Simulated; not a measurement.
# SiSe2, r2SCAN: a self-consistent calculation at fixed positions

Program: an electronic-structure code (development build), plane waves with its own PAW datasets. The cell is a known structure type with other elements put in, at an estimated volume. It was generated, and needn't be a real material.

## Input

Lengths are in Å, energies in eV and positions fractional. Keys for the starting density, mixing and convergence are left out.

```yaml
crystal:
  lattice:
    - [3.98988, 0.0, 0.0]
    - [-1.99494, 3.455339, 0.0]
    - [0.0, 0.0, 6.255162]
  atoms:
    - { symbol: Si, position: [0.0, 0.0, 0.0] }
    - { symbol: Se, position: [0.33333, 0.66667, 0.265] }
    - { symbol: Se, position: [0.66667, 0.33333, 0.735] }
kpoints:
  mp_grid: { grid: [5, 5, 3], shift: [0.0, 0.0, 0.5] }
magnetization:
  spin_polarized: false
scf:
  occupations: { method: fermi_dirac, width: 0.0243 }
  lower_state_search: "off"
hamiltonian:
  pseudopotentials: { kind: paw }
  xc: r2scan
basis:
  ecutwfc: 500
```

## Result

- Free energy: -11594.4822 eV per cell, -3864.8274 eV per atom (its zero depends on the PAW datasets)
- Energy extrapolated to zero smearing: -11594.4822 eV per cell
- Valence electrons: 36
- k-points at the start of the run: 12
- Spin: not polarised

Electrons near each atom are the smooth valence density's integral over a sphere (radii in Å: Si 1.40, Se 1.40). The spheres may overlap, only waves up to 11 Å⁻¹ are summed, and the values aren't ionic charges.

| Atom | Electrons |
|---|---|
| Si 1 | 2.62 |
| Se 2 | 14.71 |
| Se 3 | 14.71 |

Long-wave Fourier components of the smooth valence density, as the integral over the cell of the density times exp(-iG·r), in electrons:

| h k l | d, Å | Re | Im |
|---|---|---|---|
| 0 0 1 | 6.255 | 0.12 | 0.00 |
| 0 1 0 | 3.455 | -10.5 | 0.00 |
| 1 0 0 | 3.455 | -10.5 | 0.00 |
| 1 -1 0 | 3.455 | -10.5 | 0.00 |
| 0 0 2 | 3.128 | -20.8 | 0.00 |
| 0 1 1 | 3.025 | 20.7 | 0.00 |
| 0 1 -1 | 3.025 | -16.9 | 0.00 |
| 1 0 1 | 3.025 | -16.9 | 0.00 |
| 1 0 -1 | 3.025 | 20.7 | 0.00 |
| 1 -1 1 | 3.025 | 20.7 | 0.00 |
| 1 -1 -1 | 3.025 | -16.9 | 0.00 |
| 0 1 2 | 2.319 | 6.11 | 0.00 |
| 0 1 -2 | 2.319 | 11.8 | 0.00 |
| 1 0 2 | 2.319 | 11.8 | 0.00 |

This state isn't known to be the ground state.
